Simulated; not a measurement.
# DyBrBi2Au4, PBE: a self-consistent calculation at fixed positions

Program: an electronic-structure code (development build), plane waves with its own PAW datasets. The cell is disordered. It was generated, and needn't be a real material.

## Input

Lengths are in Å, energies in eV and positions fractional. Keys for the starting density, mixing and convergence are left out.

```yaml
crystal:
  lattice:
    - [5.837705, 0.117825, -0.036427]
    - [1.290778, 5.614917, 0.858245]
    - [-0.611649, -0.719754, 5.570501]
  atoms:
    - { symbol: Dy, position: [0.329548, 0.84359, 0.83401] }
    - { symbol: Br, position: [0.107802, 0.090309, 0.367106] }
    - { symbol: Bi, position: [0.805386, 0.97914, 0.868354] }
    - { symbol: Bi, position: [0.395842, 0.328806, 0.673822] }
    - { symbol: Au, position: [0.862766, 0.396887, 0.65213] }
    - { symbol: Au, position: [0.210509, 0.630196, 0.284727] }
    - { symbol: Au, position: [0.571153, 0.238112, 0.227081] }
    - { symbol: Au, position: [0.739063, 0.642932, 0.223906] }
kpoints:
  mp_grid: { grid: [3, 3, 3], shift: [0.5, 0.5, 0.5] }
magnetization:
  spin_polarized: false
scf:
  occupations: { method: fermi_dirac }
  lower_state_search: "off"
hamiltonian:
  pseudopotentials: { kind: paw }
  xc: pbe
basis:
  ecutwfc: 420
```

## Result

- Free energy: -90774.6971 eV per cell, -11346.8371 eV per atom (its zero depends on the PAW datasets)
- Energy extrapolated to zero smearing: -90774.2807 eV per cell
- Valence electrons: 133
- k-points at the start of the run: 14
- Spin: not polarised

Electrons near each atom are the smooth valence density's integral over a sphere (radii in Å: Dy 1.40, Br 1.40, Bi 1.40, Au 1.40). The spheres may overlap, only waves up to 11 Å⁻¹ are summed, and the values aren't ionic charges.

| Atom | Electrons |
|---|---|
| Dy 1 | 17.97 |
| Br 2 | 6.17 |
| Bi 3 | 12.99 |
| Bi 4 | 13.03 |
| Au 5 | 17.86 |
| Au 6 | 17.89 |
| Au 7 | 17.86 |
| Au 8 | 17.83 |

Long-wave Fourier components of the smooth valence density, as its integral over the cell times exp(-iG·r), in electrons:

| h k l | d, Å | Re | Im |
|---|---|---|---|
| 0 1 0 | 5.652 | -13.0 | 0.76 |
| 1 0 0 | 5.627 | -10.7 | 5.77 |
| 0 0 1 | 5.609 | -0.30 | -4.58 |
| 1 1 0 | 4.579 | 11.0 | 4.62 |
| 1 0 -1 | 4.235 | -13.9 | -0.10 |
| 0 1 1 | 4.037 | 27.0 | 31.1 |
| 0 1 -1 | 3.928 | 9.40 | -0.48 |
| 1 0 1 | 3.754 | -2.04 | 8.70 |
| 1 1 -1 | 3.686 | -16.4 | 1.48 |
| 1 -1 0 | 3.579 | -18.1 | -12.8 |
| 1 1 1 | 3.423 | 20.9 | 5.50 |
| 1 -1 -1 | 3.154 | 11.4 | 11.0 |
| 1 -1 1 | 2.896 | -9.71 | -3.46 |
| 0 2 0 | 2.826 | -11.6 | 4.15 |

This state isn't known to be the ground state.
